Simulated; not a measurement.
# Ga2Pt2Mn2, PBE: a self-consistent calculation at fixed positions

Program: an electronic-structure code (development build), plane waves with its own PAW datasets. The cell is strained, with displaced atoms. It was generated, and needn't be a real material.

## Input

Lengths are in Å, energies in eV and positions fractional. Keys for the starting density, mixing and convergence are left out.

```yaml
crystal:
  lattice:
    - [4.44373, 0.075613, 0.023036]
    - [-2.156382, 3.630307, 0.062792]
    - [0.029679, 0.110548, 5.427118]
  atoms:
    - { symbol: Ga, position: [0.320103, 0.661165, 0.755856] }
    - { symbol: Ga, position: [0.670082, 0.330585, 0.243057] }
    - { symbol: Pt, position: [0.3394, 0.685136, 0.255772] }
    - { symbol: Pt, position: [0.6571, 0.329128, 0.738436] }
    - { symbol: Mn, position: [0.988129, 0.990959, 0.004378] }
    - { symbol: Mn, position: [0.996961, 0.00391, 0.496657] }
kpoints:
  mp_grid: { grid: [5, 5, 4], shift: [0.0, 0.5, 0.0] }
magnetization:
  spin_polarized: false
scf:
  occupations: { method: fermi_dirac }
  lower_state_search: "off"
hamiltonian:
  pseudopotentials: { kind: paw }
  xc: pbe
basis:
  ecutwfc: 420
```

## Result

- Free energy: -40410.0955 eV per cell, -6735.0159 eV per atom (its zero depends on the PAW datasets)
- Energy extrapolated to zero smearing: -40409.8884 eV per cell
- Valence electrons: 92
- k-points at the start of the run: 51
- Spin: not polarised

Electrons near each atom are the smooth valence density's integral over a sphere (radii in Å: Ga 1.40, Pt 1.40, Mn 1.40). The spheres may overlap, only waves up to 11 Å⁻¹ are summed, and the values aren't ionic charges.

| Atom | Electrons |
|---|---|
| Ga 1 | 12.40 |
| Ga 2 | 12.44 |
| Pt 3 | 17.14 |
| Pt 4 | 17.12 |
| Mn 5 | 14.34 |
| Mn 6 | 14.34 |

Long-wave Fourier components of the smooth valence density, as the integral over the cell of the density times exp(-iG·r), in electrons:

| h k l | d, Å | Re | Im |
|---|---|---|---|
| 0 0 1 | 5.424 | -0.74 | -0.67 |
| 1 0 0 | 3.858 | 0.17 | 0.67 |
| 1 -1 0 | 3.741 | -0.82 | -0.08 |
| 0 1 0 | 3.664 | 1.92 | 0.61 |
| 1 0 1 | 3.188 | -2.20 | 0.09 |
| 1 0 -1 | 3.101 | 2.59 | 0.51 |
| 1 -1 -1 | 3.098 | -3.27 | -0.43 |
| 0 1 1 | 3.095 | 4.32 | -0.69 |
| 1 -1 1 | 3.062 | 3.61 | 0.53 |
| 0 1 -1 | 2.981 | -3.66 | 2.90 |
| 0 0 2 | 2.712 | -17.2 | -0.96 |
| 1 0 2 | 2.250 | 34.3 | 1.43 |
| 0 1 2 | 2.223 | 28.1 | 0.34 |
| 2 -1 0 | 2.221 | 46.4 | 2.82 |

This state isn't known to be the ground state. Spin polarisation was switched off, and a magnetic state may lie much lower.
